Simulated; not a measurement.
# Ca2Bi2Au2, r2SCAN: a self-consistent calculation at fixed positions

Program: an electronic-structure code (development build), plane waves with its own PAW datasets. The cell is a crystal's, with a point defect. It was generated, and needn't be a real material.

## Input

Lengths are in Å, energies in eV and positions fractional. Keys for the starting density, mixing and convergence are left out.

```yaml
crystal:
  lattice:
    - [-3.498652, -0.014367, 3.512747]
    - [3.4854, -0.057405, 3.499495]
    - [-0.043038, 6.967053, -0.071772]
  atoms:
    - { symbol: Ca, position: [0.979624, 0.986856, 0.010251] }
    - { symbol: Bi, position: [0.471458, 0.511096, 0.490679] }
    - { symbol: Au, position: [0.000492, 0.493445, 0.251225] }
    - { symbol: Au, position: [0.516722, 0.009905, 0.745014] }
    - { symbol: Ca, position: [0.998443, 0.030797, 0.518091] }
    - { symbol: Bi, position: [0.459351, 0.485368, 0.965445] }
kpoints:
  mp_grid: { grid: [4, 4, 3], shift: [0.5, 0.0, 0.5] }
magnetization:
  spin_polarized: false
scf:
  occupations: { method: fermi_dirac, width: 0.1383 }
  lower_state_search: "off"
hamiltonian:
  pseudopotentials: { kind: paw }
  xc: r2scan
basis:
  ecutwfc: 500
```

## Result

- Free energy: -54795.1407 eV per cell, -9132.5234 eV per atom (its zero depends on the PAW datasets)
- Energy extrapolated to zero smearing: -54795.0609 eV per cell
- Valence electrons: 88
- k-points at the start of the run: 24
- Spin: not polarised

Electrons near each atom are the smooth valence density's integral over a sphere (radii in Å: Ca 1.40, Bi 1.40, Au 1.40). The spheres may overlap, only waves up to 11 Å⁻¹ are summed, and the values aren't ionic charges.

| Atom | Electrons |
|---|---|
| Ca 1 | 8.42 |
| Bi 2 | 12.84 |
| Au 3 | 17.90 |
| Au 4 | 17.95 |
| Ca 5 | 8.44 |
| Bi 6 | 12.85 |

Long-wave Fourier components of the smooth valence density, as the integral over the cell of the density times exp(-iG·r), in electrons:

| h k l | d, Å | Re | Im |
|---|---|---|---|
| 0 0 1 | 6.966 | -0.92 | 2.46 |
| 1 0 0 | 4.958 | -7.26 | -2.28 |
| 0 1 0 | 4.938 | -8.00 | -2.74 |
| 0 1 -1 | 4.073 | -0.72 | -27.5 |
| 1 0 -1 | 4.050 | 1.80 | 30.1 |
| 1 0 1 | 4.028 | -0.37 | -29.9 |
| 0 1 1 | 3.985 | 0.70 | 27.7 |
| 1 1 0 | 3.506 | 3.63 | 5.98 |
| 1 -1 0 | 3.492 | 3.74 | 6.47 |
| 0 0 2 | 3.483 | 3.30 | 2.11 |
| 1 1 -1 | 3.158 | 2.79 | 2.38 |
| 1 -1 1 | 3.137 | 0.27 | -0.06 |
| 1 -1 -1 | 3.106 | 0.89 | -3.16 |
| 1 1 1 | 3.106 | -3.04 | 5.61 |

This state isn't known to be the ground state.
